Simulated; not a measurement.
# Sn4Sc8Sb11Nb, a composed functional: a self-consistent calculation at fixed positions

Program: an electronic-structure code (development build), plane waves with its own PAW datasets. The cell is a crystal's, with a point defect. It was generated, and needn't be a real material.

## Input

Lengths are in Å, energies in eV and positions fractional. Keys for the starting density, mixing and convergence are left out.

```yaml
crystal:
  lattice:
    - [7.704254, 0.109503, -0.07651]
    - [0.109503, 7.790814, -0.191691]
    - [3.767692, -0.156795, 9.054079]
  atoms:
    - { symbol: Sn, position: [0.001285, 0.987973, 0.993512] }
    - { symbol: Sn, position: [0.990086, 0.501583, 0.002464] }
    - { symbol: Sn, position: [0.501391, 0.017672, 0.991659] }
    - { symbol: Sn, position: [0.471356, 0.494604, 0.989118] }
    - { symbol: Sc, position: [0.140037, 0.256678, 0.732975] }
    - { symbol: Sc, position: [0.131792, 0.749716, 0.731924] }
    - { symbol: Sc, position: [0.616097, 0.248309, 0.745404] }
    - { symbol: Sc, position: [0.630667, 0.752033, 0.741556] }
    - { symbol: Sc, position: [0.12783, 0.999339, 0.253366] }
    - { symbol: Sc, position: [0.118558, 0.488933, 0.267565] }
    - { symbol: Sc, position: [0.61684, 0.989144, 0.266294] }
    - { symbol: Sc, position: [0.636977, 0.504803, 0.258444] }
    - { symbol: Sb, position: [0.251147, 0.249037, 0.993736] }
    - { symbol: Sb, position: [0.244538, 0.754701, 0.005432] }
    - { symbol: Sb, position: [0.744529, 0.24167, 0.001152] }
    - { symbol: Sb, position: [0.741921, 0.75218, 0.011246] }
    - { symbol: Sb, position: [0.323725, 0.251911, 0.387542] }
    - { symbol: Nb, position: [0.311641, 0.750004, 0.372667] }
    - { symbol: Sb, position: [0.79158, 0.252333, 0.384206] }
    - { symbol: Sb, position: [0.821712, 0.745898, 0.3673] }
    - { symbol: Sb, position: [0.437946, 0.990347, 0.625919] }
    - { symbol: Sb, position: [0.441143, 0.494824, 0.609437] }
    - { symbol: Sb, position: [0.935721, 0.005348, 0.6175] }
    - { symbol: Sb, position: [0.946478, 0.487389, 0.615989] }
kpoints:
  mp_grid: { grid: [3, 3, 2], shift: [0.5, 0.5, 0.0] }
magnetization:
  spin_polarized: false
scf:
  occupations: { method: fermi_dirac, width: 0.0383 }
  lower_state_search: "off"
hamiltonian:
  pseudopotentials: { kind: paw }
  xc: { exchange: { rpw86: 0.55, pbe: 0.45 }, correlation: pbe }
basis:
  ecutwfc: 420
```

## Result

- Free energy: -117589.8509 eV per cell, -4899.5771 eV per atom (its zero depends on the PAW datasets)
- Energy extrapolated to zero smearing: -117589.8023 eV per cell
- Valence electrons: 322
- k-points at the start of the run: 10
- Spin: not polarised

Electrons near each atom are the smooth valence density's integral over a sphere (radii in Å: Sn 1.40, Sc 1.40, Sb 1.40, Nb 1.40). The spheres may overlap, only waves up to 11 Å⁻¹ are summed, and the values aren't ionic charges.

| Atom | Electrons |
|---|---|
| Sn 1 | 12.60 |
| Sn 2 | 12.57 |
| Sn 3 | 12.64 |
| Sn 4 | 12.60 |
| Sc 5 | 9.64 |
| Sc 6 | 9.61 |
| Sc 7 | 9.68 |
| Sc 8 | 9.58 |
| Sc 9 | 9.62 |
| Sc 10 | 9.63 |
| Sc 11 | 9.68 |
| Sc 12 | 9.69 |
| Sb 13 | 13.52 |
| Sb 14 | 13.45 |
| Sb 15 | 13.40 |
| Sb 16 | 13.40 |
| Sb 17 | 13.14 |
| Nb 18 | 11.11 |
| Sb 19 | 13.16 |
| Sb 20 | 13.19 |
| Sb 21 | 13.19 |
| Sb 22 | 13.18 |
| Sb 23 | 13.15 |
| Sb 24 | 13.16 |

Long-wave Fourier components of the smooth valence density, as its integral over the cell times exp(-iG·r), in electrons:

| h k l | d, Å | Re | Im |
|---|---|---|---|
| 0 0 1 | 9.083 | 21.4 | 1.12 |
| 0 1 0 | 7.782 | 0.40 | -3.58 |
| 1 0 0 | 7.137 | -2.24 | 0.06 |
| 1 0 1 | 7.044 | 4.58 | -4.13 |
| 0 1 -1 | 6.053 | -0.15 | 1.26 |
| 0 1 1 | 5.776 | 6.15 | 4.82 |
| 1 1 0 | 5.380 | -4.11 | 6.23 |
| 1 1 1 | 5.240 | -0.09 | 3.68 |
| 1 -1 1 | 5.205 | -3.58 | -1.53 |
| 1 -1 0 | 5.148 | 0.07 | -3.78 |
| 1 0 -1 | 4.803 | -5.11 | 0.35 |
| 1 0 2 | 4.719 | -2.73 | -6.52 |
| 0 0 2 | 4.542 | 28.9 | -0.89 |
| 1 1 -1 | 4.191 | 0.94 | -0.05 |

This state isn't known to be the ground state.
